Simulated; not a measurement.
# AuSb, r2SCAN with spin-orbit coupling: a self-consistent calculation at fixed positions

Program: an electronic-structure code (development build), plane waves with its own PAW datasets. The cell is a known structure type with other elements put in, at an estimated volume. It was generated, and needn't be a real material.

## Input

Lengths are in Å, energies in eV and positions fractional. Keys for the starting density, mixing and convergence are left out.

```yaml
crystal:
  lattice:
    - [3.608331, 0.0, 0.0]
    - [0.0, 3.608331, 0.0]
    - [0.0, 0.0, 3.608331]
  atoms:
    - { symbol: Au, position: [0.0, 0.0, 0.0] }
    - { symbol: Sb, position: [0.5, 0.5, 0.5] }
kpoints:
  mp_grid: { grid: [5, 5, 5], shift: [0.0, 0.0, 0.0] }
magnetization:
  noncollinear: true
  spin_orbit: true
scf:
  occupations: { method: gaussian, width: 0.0603 }
hamiltonian:
  pseudopotentials: { kind: paw_fr }
  xc: r2scan
basis:
  ecutwfc: 500
```

## Result

- Free energy: -19626.1071 eV per cell, -9813.0536 eV per atom (its zero depends on the PAW datasets)
- Energy extrapolated to zero smearing: -19626.1062 eV per cell
- Valence electrons: 34
- k-points at the start of the run: 10
- Spin: spinor wavefunctions, with every site's spin moment under 0.01 μB

Electrons near each atom are the smooth valence density's integral over a sphere (radii in Å: Au 1.40, Sb 1.40). The spheres may overlap, only waves up to 11 Å⁻¹ are summed, and the values aren't ionic charges.

| Atom | Electrons |
|---|---|
| Au 1 | 17.73 |
| Sb 2 | 12.91 |

Long-wave Fourier components of the smooth valence density, as its integral over the cell times exp(-iG·r), in electrons:

| h k l | d, Å | Re | Im |
|---|---|---|---|
| 0 0 1 | 3.608 | 3.38 | 0.00 |
| 0 1 0 | 3.608 | 3.38 | 0.00 |
| 1 0 0 | 3.608 | 3.38 | 0.00 |
| 0 1 1 | 2.551 | 17.6 | 0.00 |
| 0 1 -1 | 2.551 | 17.6 | 0.00 |
| 1 0 1 | 2.551 | 17.6 | 0.00 |
| 1 0 -1 | 2.551 | 17.6 | 0.00 |
| 1 1 0 | 2.551 | 17.6 | 0.00 |
| 1 -1 0 | 2.551 | 17.6 | 0.00 |
| 1 1 1 | 2.083 | 1.37 | 0.00 |
| 1 1 -1 | 2.083 | 1.37 | 0.00 |
| 1 -1 1 | 2.083 | 1.37 | 0.00 |
| 1 -1 -1 | 2.083 | 1.37 | 0.00 |
| 0 0 2 | 1.804 | 11.0 | 0.00 |

This state isn't known to be the ground state.
